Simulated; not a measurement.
# La2Se4V2O2, LDA: a self-consistent calculation at fixed positions

Program: an electronic-structure code (development build), plane waves with its own PAW datasets. The cell is disordered. It was generated, and needn't be a real material.

## Input

Lengths are in Å, energies in eV and positions fractional. Keys for the starting density, mixing and convergence are left out.

```yaml
crystal:
  lattice:
    - [5.583731, -0.829919, -0.811758]
    - [-0.009833, 5.646453, 0.251429]
    - [-0.943521, 0.112493, 6.812007]
  atoms:
    - { symbol: La, position: [0.207316, 0.576718, 0.353836] }
    - { symbol: La, position: [0.937848, 0.057395, 0.064996] }
    - { symbol: Se, position: [0.383384, 0.910381, 0.908995] }
    - { symbol: Se, position: [0.64115, 0.82129, 0.672087] }
    - { symbol: Se, position: [0.526808, 0.030503, 0.272355] }
    - { symbol: Se, position: [0.710502, 0.411605, 0.452724] }
    - { symbol: V, position: [0.055437, 0.131844, 0.629992] }
    - { symbol: V, position: [0.581653, 0.506177, 0.047066] }
    - { symbol: O, position: [0.463846, 0.375703, 0.70581] }
    - { symbol: O, position: [0.857085, 0.783985, 0.450477] }
kpoints:
  mp_grid: { grid: [4, 3, 3], shift: [0.0, 0.5, 0.0] }
magnetization:
  spin_polarized: false
scf:
  occupations: { method: fermi_dirac }
  lower_state_search: "off"
hamiltonian:
  pseudopotentials: { kind: paw }
  xc: lda
basis:
  ecutwfc: 420
```

## Result

- Free energy: -40513.6129 eV per cell, -4051.3613 eV per atom (its zero depends on the PAW datasets)
- Energy extrapolated to zero smearing: -40513.3745 eV per cell
- Valence electrons: 124
- k-points at the start of the run: 19
- Spin: not polarised

Electrons near each atom are the smooth valence density's integral over a sphere (radii in Å: La 1.40, Se 1.40, V 1.40, O 0.95). The spheres may overlap, only waves up to 11 Å⁻¹ are summed, and the values aren't ionic charges.

| Atom | Electrons |
|---|---|
| La 1 | 8.25 |
| La 2 | 8.25 |
| Se 3 | 15.09 |
| Se 4 | 14.97 |
| Se 5 | 15.12 |
| Se 6 | 15.07 |
| V 7 | 11.81 |
| V 8 | 11.74 |
| O 9 | 5.41 |
| O 10 | 5.51 |

Long-wave Fourier components of the smooth valence density, as its integral over the cell times exp(-iG·r), in electrons:

| h k l | d, Å | Re | Im |
|---|---|---|---|
| 0 0 1 | 6.606 | -11.6 | 0.68 |
| 0 1 0 | 5.584 | 13.8 | 4.66 |
| 1 0 0 | 5.423 | -28.5 | 17.6 |
| 1 0 -1 | 4.895 | -16.0 | -15.9 |
| 0 1 1 | 4.305 | 3.42 | 12.8 |
| 0 1 -1 | 4.225 | 16.1 | -2.49 |
| 1 -1 0 | 4.201 | 3.15 | 0.73 |
| 1 -1 -1 | 3.973 | 6.12 | -18.8 |
| 1 0 1 | 3.724 | -7.07 | -13.2 |
| 1 1 0 | 3.640 | -0.15 | -18.8 |
| 1 1 -1 | 3.446 | -8.85 | -4.75 |
| 0 0 2 | 3.303 | 5.23 | -1.79 |
| 1 0 -2 | 3.240 | 1.06 | 17.0 |
| 1 -1 1 | 3.231 | -14.8 | 18.2 |

This state isn't known to be the ground state.
